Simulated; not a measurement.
# Cu4NiGa2Se7, a composed functional: a self-consistent calculation at fixed positions

Program: an electronic-structure code (development build), plane waves with its own PAW datasets. The cell is a known structure type with other elements put in, at an estimated volume. It was generated, and needn't be a real material.

## Input

Lengths are in Å, energies in eV and positions fractional. Keys for the starting density, mixing and convergence are left out.

```yaml
crystal:
  lattice:
    - [0.0, 5.655454, 0.0]
    - [6.147765, -2.827727, 0.0]
    - [1.317647, 0.0, -8.590819]
  atoms:
    - { symbol: Cu, position: [0.716, 0.42, 0.8605] }
    - { symbol: Cu, position: [0.296, 0.58, 0.1395] }
    - { symbol: Ni, position: [0.0, 0.0, 0.0] }
    - { symbol: Cu, position: [0.1599, 0.2818, 0.564] }
    - { symbol: Cu, position: [0.8781, 0.7182, 0.436] }
    - { symbol: Ga, position: [0.4205, 0.851, 0.7157] }
    - { symbol: Ga, position: [0.5695, 0.149, 0.2843] }
    - { symbol: Se, position: [0.0621, 0.5722, 0.6503] }
    - { symbol: Se, position: [0.4899, 0.4278, 0.3497] }
    - { symbol: Se, position: [0.3257, 0.1254, 0.7826] }
    - { symbol: Se, position: [0.2003, 0.8746, 0.2174] }
    - { symbol: Se, position: [0.605, 0.724, 0.9107] }
    - { symbol: Se, position: [0.881, 0.276, 0.0893] }
    - { symbol: Se, position: [0.721, 0.0, 0.5] }
kpoints:
  mp_grid: { grid: [4, 3, 2], shift: [0.5, 0.5, 0.0] }
magnetization:
  spin_polarized: false
scf:
  occupations: { method: fermi_dirac, width: 0.0242 }
  lower_state_search: "off"
hamiltonian:
  pseudopotentials: { kind: paw }
  xc: { exchange: rpw86, correlation: pbe }
basis:
  ecutwfc: 420
```

## Result

- Free energy: -78629.4443 eV per cell, -5616.3889 eV per atom (its zero depends on the PAW datasets)
- Energy extrapolated to zero smearing: -78629.4329 eV per cell
- Valence electrons: 232
- k-points at the start of the run: 12
- Spin: not polarised

Electrons near each atom are the smooth valence density's integral over a sphere (radii in Å: Cu 1.40, Ni 1.38, Ga 1.40, Se 1.40). The spheres may overlap, only waves up to 11 Å⁻¹ are summed, and the values aren't ionic charges.

| Atom | Electrons |
|---|---|
| Cu 1 | 18.48 |
| Cu 2 | 18.48 |
| Ni 3 | 17.43 |
| Cu 4 | 18.49 |
| Cu 5 | 18.49 |
| Ga 6 | 12.61 |
| Ga 7 | 12.61 |
| Se 8 | 15.20 |
| Se 9 | 15.20 |
| Se 10 | 15.16 |
| Se 11 | 15.16 |
| Se 12 | 15.17 |
| Se 13 | 15.17 |
| Se 14 | 15.21 |

Long-wave Fourier components of the smooth valence density, as its integral over the cell times exp(-iG·r), in electrons:

| h k l | d, Å | Re | Im |
|---|---|---|---|
| 0 0 1 | 8.591 | 0.69 | 0.00 |
| 0 1 0 | 6.077 | -3.41 | 0.00 |
| 0 1 1 | 5.359 | 4.41 | 0.00 |
| 1 0 0 | 5.128 | 2.92 | -3.00 |
| 1 -1 0 | 5.128 | 2.92 | -3.00 |
| 0 1 -1 | 4.640 | -2.00 | 0.00 |
| 1 0 1 | 4.532 | -5.16 | 2.65 |
| 1 -1 -1 | 4.532 | -5.16 | 2.64 |
| 0 0 2 | 4.295 | 5.47 | 0.00 |
| 1 0 -1 | 4.284 | -0.62 | 2.54 |
| 1 -1 1 | 4.284 | -0.62 | 2.54 |
| 0 1 2 | 3.789 | 1.00 | 0.00 |
| 1 0 2 | 3.401 | -8.78 | 0.31 |
| 1 -1 -2 | 3.401 | -8.78 | 0.30 |

This state isn't known to be the ground state.
